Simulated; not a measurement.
# B3N6NaSr4, r2SCAN: a self-consistent calculation at fixed positions

Program: an electronic-structure code (development build), plane waves with its own PAW datasets. The cell is strained, with displaced atoms. It was generated, and needn't be a real material.

## Input

Lengths are in Å, energies in eV and positions fractional. Keys for the starting density, mixing and convergence are left out.

```yaml
crystal:
  lattice:
    - [-3.830018, 3.655945, 4.003572]
    - [3.800373, -3.480812, 3.798794]
    - [4.08684, 3.737634, -3.828439]
  atoms:
    - { symbol: B, position: [0.004546, 0.495575, 0.49997] }
    - { symbol: B, position: [0.508803, 0.007907, 0.502177] }
    - { symbol: B, position: [0.484982, 0.48928, 0.991142] }
    - { symbol: "N", position: [0.004781, 0.331398, 0.323431] }
    - { symbol: "N", position: [0.319997, 0.00967, 0.325371] }
    - { symbol: "N", position: [0.001438, 0.676801, 0.673607] }
    - { symbol: "N", position: [0.672487, 0.00298, 0.667802] }
    - { symbol: "N", position: [0.327045, 0.333297, 0.009111] }
    - { symbol: "N", position: [0.672171, 0.676953, 0.002279] }
    - { symbol: Na, position: [0.007616, 0.001065, 0.006379] }
    - { symbol: Sr, position: [0.495805, 0.499095, 0.496296] }
    - { symbol: Sr, position: [0.515245, 0.00856, 0.010274] }
    - { symbol: Sr, position: [0.999889, 0.987313, 0.494322] }
    - { symbol: Sr, position: [0.99178, 0.490556, 0.98241] }
kpoints:
  mp_grid: { grid: [4, 3, 3], shift: [0.0, 0.0, 0.5] }
magnetization:
  spin_polarized: false
scf:
  occupations: { method: cold, width: 0.0304 }
  lower_state_search: "off"
hamiltonian:
  pseudopotentials: { kind: paw }
  xc: r2scan
basis:
  ecutwfc: 500
```

## Result

- Free energy: -18504.0072 eV per cell, -1321.7148 eV per atom (its zero depends on the PAW datasets)
- Energy extrapolated to zero smearing: -18504.0072 eV per cell
- Valence electrons: 88
- k-points at the start of the run: 19
- Spin: not polarised

Electrons near each atom are the smooth valence density's integral over a sphere (radii in Å: B 1.15, N 1.02, Na 1.40, Sr 1.40). The spheres may overlap, only waves up to 11 Å⁻¹ are summed, and the values aren't ionic charges.

| Atom | Electrons |
|---|---|
| B 1 | 4.14 |
| B 2 | 4.78 |
| B 3 | 4.30 |
| N 4 | 5.08 |
| N 5 | 5.07 |
| N 6 | 5.01 |
| N 7 | 5.23 |
| N 8 | 5.15 |
| N 9 | 4.99 |
| Na 10 | 8.45 |
| Sr 11 | 8.01 |
| Sr 12 | 8.02 |
| Sr 13 | 8.02 |
| Sr 14 | 8.03 |

Long-wave Fourier components of the smooth valence density, as its integral over the cell times exp(-iG·r), in electrons:

| h k l | d, Å | Re | Im |
|---|---|---|---|
| 0 0 1 | 5.574 | 6.41 | -0.76 |
| 1 0 -1 | 5.567 | 6.87 | -0.12 |
| 0 1 0 | 5.512 | 6.38 | -0.76 |
| 1 0 0 | 5.487 | 6.64 | 0.07 |
| 0 1 -1 | 5.237 | 6.63 | 0.33 |
| 1 -1 0 | 5.210 | 6.84 | -0.18 |
| 1 -1 -1 | 3.937 | 0.55 | 2.13 |
| 1 1 -1 | 3.898 | 0.58 | -0.73 |
| 1 -1 1 | 3.688 | 0.65 | -0.85 |
| 0 1 1 | 3.266 | -6.51 | -1.87 |
| 1 1 0 | 3.237 | -5.99 | 1.10 |
| 1 0 -2 | 3.233 | -6.33 | -1.10 |
| 1 0 1 | 3.185 | -6.07 | 0.74 |
| 2 0 -1 | 3.182 | -5.42 | -0.70 |

This state isn't known to be the ground state.
